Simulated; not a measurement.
# GaY, r2SCAN with spin-orbit coupling: a self-consistent calculation at fixed positions

Program: an electronic-structure code (development build), plane waves with its own PAW datasets. The cell is a known structure type with other elements put in, then strained and with its atoms displaced. It was generated, and needn't be a real material.

## Input

Lengths are in Å, energies in eV and positions fractional. Keys for the starting density, mixing and convergence are left out.

```yaml
crystal:
  lattice:
    - [3.576302, 0.029175, 0.00163]
    - [0.029175, 3.51666, 0.022535]
    - [0.00188, 0.026, 4.043273]
  atoms:
    - { symbol: Ga, position: [0.006476, 0.961552, 0.00723] }
    - { symbol: "Y", position: [0.50226, 0.482355, 0.464675] }
kpoints:
  mp_grid: { grid: [5, 5, 5], shift: [0.0, 0.0, 0.5] }
magnetization:
  noncollinear: true
  spin_orbit: true
scf:
  occupations: { method: fermi_dirac }
hamiltonian:
  pseudopotentials: { kind: paw_fr }
  xc: r2scan
basis:
  ecutwfc: 500
```

## Result

- Free energy: -7643.9471 eV per cell, -3821.9736 eV per atom (its zero depends on the PAW datasets)
- Energy extrapolated to zero smearing: -7643.9282 eV per cell
- Valence electrons: 24
- k-points at the start of the run: 63
- Spin: spinor wavefunctions, with every site's spin moment under 0.01 μB

Electrons near each atom are the smooth valence density's integral over a sphere (radii in Å: Ga 1.40, Y 1.40). The spheres may overlap, only waves up to 11 Å⁻¹ are summed, and the values aren't ionic charges.

| Atom | Electrons |
|---|---|
| Ga 1 | 11.94 |
| Y 2 | 8.81 |

Long-wave Fourier components of the smooth valence density, as its integral over the cell times exp(-iG·r), in electrons:

| h k l | d, Å | Re | Im |
|---|---|---|---|
| 0 0 1 | 4.043 | 3.72 | -2.03 |
| 1 0 0 | 3.576 | 3.77 | -0.32 |
| 0 1 0 | 3.516 | 3.56 | 1.71 |
| 1 0 1 | 2.680 | 12.9 | 0.19 |
| 1 0 -1 | 2.678 | 12.8 | -1.00 |
| 0 1 1 | 2.670 | 12.5 | 3.11 |
| 0 1 -1 | 2.636 | 12.4 | 1.90 |
| 1 1 0 | 2.528 | 12.2 | 2.04 |
| 1 -1 0 | 2.487 | 11.8 | -2.77 |
| 1 1 1 | 2.153 | 3.99 | 0.08 |
| 1 1 -1 | 2.134 | 3.71 | 2.16 |
| 1 -1 -1 | 2.126 | 3.90 | -0.58 |
| 1 -1 1 | 2.110 | 3.54 | -2.61 |
| 0 0 2 | 2.022 | 9.55 | 0.63 |

This state isn't known to be the ground state.
